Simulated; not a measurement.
# Bi2, a composed functional: a self-consistent calculation at fixed positions

Program: an electronic-structure code (development build), plane waves with its own PAW datasets. The cell matches entry 9009658 of the Crystallography Open Database, at 0.987 times its volume per atom.

## Input

Lengths are in Å, energies in eV and positions fractional. Keys for the starting density, mixing and convergence are left out.

```yaml
crystal:
  lattice:
    - [2.26291503, 1.30649743, 3.93645668]
    - [-2.26291503, 1.30649743, 3.93645668]
    - [0.0, -2.6129849, 3.93645668]
  atoms:
    - { symbol: Bi, position: [0.23389, 0.23389, 0.23389] }
    - { symbol: Bi, position: [0.76611, 0.76611, 0.76611] }
kpoints:
  mp_grid: { grid: [5, 5, 5], shift: [0.5, 0.5, 0.5] }
magnetization:
  spin_polarized: false
scf:
  occupations: { method: fermi_dirac }
  lower_state_search: "off"
hamiltonian:
  pseudopotentials: { kind: paw }
  xc: { exchange: r2scan, correlation: pbe }
basis:
  ecutwfc: 500
```

## Result

- Free energy: -24818.3847 eV per cell, -12409.1923 eV per atom (its zero depends on the PAW datasets)
- Energy extrapolated to zero smearing: -24818.3834 eV per cell
- Valence electrons: 30
- k-points at the start of the run: 19
- Spin: not polarised

Electrons near each atom are the smooth valence density's integral over a sphere (radii in Å: Bi 1.40). The spheres may overlap, only waves up to 11 Å⁻¹ are summed, and the values aren't ionic charges.

| Atom | Electrons |
|---|---|
| Bi 1 | 12.81 |
| Bi 2 | 12.81 |

Long-wave Fourier components of the smooth valence density, as its integral over the cell times exp(-iG·r), in electrons:

| h k l | d, Å | Re | Im |
|---|---|---|---|
| 1 1 1 | 3.937 | -6.02 | 0.00 |
| 0 0 1 | 3.720 | 1.95 | 0.00 |
| 0 1 0 | 3.720 | 1.95 | 0.00 |
| 1 0 0 | 3.720 | 1.95 | 0.00 |
| 1 1 0 | 3.265 | -16.8 | 0.00 |
| 0 1 1 | 3.265 | -16.8 | 0.00 |
| 1 0 1 | 3.265 | -16.8 | 0.00 |
| 1 1 2 | 2.358 | 10.6 | 0.00 |
| 1 2 1 | 2.358 | 10.6 | 0.00 |
| 2 1 1 | 2.358 | 10.6 | 0.00 |
| 0 1 -1 | 2.263 | 10.8 | 0.00 |
| 1 0 -1 | 2.263 | 10.8 | 0.00 |
| 1 -1 0 | 2.263 | 10.8 | 0.00 |
| 2 1 2 | 2.023 | 4.30 | 0.00 |

This state isn't known to be the ground state.
